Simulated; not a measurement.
# Ni4Au4O2, PBE: a self-consistent calculation at fixed positions

Program: an electronic-structure code (development build), plane waves with its own PAW datasets. The cell is a known structure type with other elements put in, at an estimated volume. It was generated, and needn't be a real material.

## Input

Lengths are in Å, energies in eV and positions fractional. Keys for the starting density, mixing and convergence are left out.

```yaml
crystal:
  lattice:
    - [-3.42853259, 4.41883267, 0.0]
    - [3.42853259, 0.0, 4.46021849]
    - [3.42853259, 4.41883267, 0.0]
  atoms:
    - { symbol: Ni, position: [0.5, 0.0, 0.5] }
    - { symbol: Ni, position: [0.5, 0.0, 0.0] }
    - { symbol: Ni, position: [0.0, 0.5, 0.5] }
    - { symbol: Ni, position: [0.5, 0.5, 0.5] }
    - { symbol: Au, position: [0.32412, 0.64824, 0.92588] }
    - { symbol: Au, position: [0.92588, 0.85176, 0.32412] }
    - { symbol: Au, position: [0.67588, 0.35176, 0.07412] }
    - { symbol: Au, position: [0.07412, 0.14824, 0.67588] }
    - { symbol: O, position: [0.625, 0.25, 0.625] }
    - { symbol: O, position: [0.375, 0.75, 0.375] }
kpoints:
  mp_grid: { grid: [4, 4, 4], shift: [0.5, 0.0, 0.5] }
magnetization:
  spin_polarized: true
  magnetic_field: 121.82
scf:
  occupations: { method: fermi_dirac }
hamiltonian:
  pseudopotentials: { kind: paw }
  xc: pbe
basis:
  ecutwfc: 420
```

## Result

- Free energy: -77077.8648 eV per cell, -7707.7865 eV per atom (its zero depends on the PAW datasets)
- Energy extrapolated to zero smearing: -77077.8154 eV per cell
- Valence electrons: 160
- k-points at the start of the run: 15
- Spin: collinear, with every site's spin moment under 0.01 μB

Electrons near each atom are the smooth valence density's integral over a sphere (radii in Å: Ni 1.38, Au 1.40, O 0.95). The spheres may overlap, only waves up to 11 Å⁻¹ are summed, and the values aren't ionic charges.

| Atom | Electrons |
|---|---|
| Ni 1 | 19.48 |
| Ni 2 | 19.48 |
| Ni 3 | 19.48 |
| Ni 4 | 19.48 |
| Au 5 | 18.23 |
| Au 6 | 18.23 |
| Au 7 | 18.23 |
| Au 8 | 18.23 |
| O 9 | 5.90 |
| O 10 | 5.90 |

Long-wave Fourier components of the smooth valence density, as its integral over the cell times exp(-iG·r), in electrons:

| h k l | d, Å | Re | Im |
|---|---|---|---|
| 0 0 1 | 4.630 | -25.3 | 0.00 |
| 1 0 0 | 4.630 | -25.3 | 0.00 |
| 1 -1 0 | 4.630 | -25.3 | 0.00 |
| 0 1 1 | 4.630 | 25.3 | 0.00 |
| 1 -1 1 | 3.139 | -30.4 | 0.00 |
| 1 1 1 | 3.139 | 30.4 | 0.00 |
| 1 0 -1 | 2.718 | -26.3 | 0.00 |
| 1 -2 -1 | 2.718 | 26.3 | 0.00 |
| 2 -1 0 | 2.709 | 50.3 | 0.00 |
| 0 1 2 | 2.709 | -50.3 | 0.00 |
| 0 1 -1 | 2.607 | -3.77 | 0.00 |
| 0 2 1 | 2.607 | 3.77 | 0.00 |
| 1 1 0 | 2.607 | 3.77 | 0.00 |
| 1 -2 0 | 2.607 | 3.77 | 0.00 |

This state isn't known to be the ground state.
